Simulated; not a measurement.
# I2O2Br2, PBE: a self-consistent calculation at fixed positions

Program: an electronic-structure code (development build), plane waves with its own PAW datasets. The cell is disordered. It was generated, and needn't be a real material.

## Input

Lengths are in Å, energies in eV and positions fractional. Keys for the starting density, mixing and convergence are left out.

```yaml
crystal:
  lattice:
    - [4.444047, -0.420777, -2.84976]
    - [0.082888, 5.752717, 1.150477]
    - [0.799236, -0.750403, 4.660873]
  atoms:
    - { symbol: I, position: [0.787407, 0.282617, 0.138325] }
    - { symbol: I, position: [0.209103, 0.457848, 0.798785] }
    - { symbol: O, position: [0.469155, 0.205151, 0.477876] }
    - { symbol: O, position: [0.339859, 0.981044, 0.802318] }
    - { symbol: Br, position: [0.218881, 0.793645, 0.283764] }
    - { symbol: Br, position: [0.819944, 0.922999, 0.699735] }
kpoints:
  mp_grid: { grid: [4, 3, 4], shift: [0.0, 0.5, 0.0] }
magnetization:
  spin_polarized: false
scf:
  occupations: { method: fermi_dirac }
  lower_state_search: "off"
hamiltonian:
  pseudopotentials: { kind: paw }
  xc: pbe
basis:
  ecutwfc: 420
```

## Result

- Free energy: -21716.1917 eV per cell, -3619.3653 eV per atom (its zero depends on the PAW datasets)
- Energy extrapolated to zero smearing: -21716.0862 eV per cell
- Valence electrons: 60
- k-points at the start of the run: 26
- Spin: not polarised

Electrons near each atom are the smooth valence density's integral over a sphere (radii in Å: I 1.40, O 0.95, Br 1.40). The spheres may overlap, only waves up to 11 Å⁻¹ are summed, and the values aren't ionic charges.

| Atom | Electrons |
|---|---|
| I 1 | 14.80 |
| I 2 | 14.84 |
| O 3 | 5.24 |
| O 4 | 5.24 |
| Br 5 | 5.81 |
| Br 6 | 5.83 |

Long-wave Fourier components of the smooth valence density, as its integral over the cell times exp(-iG·r), in electrons:

| h k l | d, Å | Re | Im |
|---|---|---|---|
| 0 1 0 | 5.778 | -3.45 | -14.7 |
| 1 0 0 | 4.847 | 1.48 | -5.79 |
| 0 0 1 | 4.444 | 6.37 | 6.54 |
| 1 0 -1 | 4.123 | -10.7 | 3.59 |
| 1 -1 0 | 4.067 | -16.2 | 4.43 |
| 0 1 -1 | 3.569 | -0.74 | -2.24 |
| 1 -1 -1 | 3.563 | 3.32 | -5.01 |
| 0 1 1 | 3.479 | -10.6 | -6.80 |
| 1 1 0 | 3.438 | 3.62 | 8.00 |
| 1 1 -1 | 3.182 | 16.1 | 10.5 |
| 0 2 0 | 2.889 | -0.73 | 10.9 |
| 1 0 1 | 2.800 | 19.4 | 2.23 |
| 1 -2 0 | 2.690 | 0.80 | -19.8 |
| 1 -1 1 | 2.641 | -14.5 | 13.6 |

This state isn't known to be the ground state.
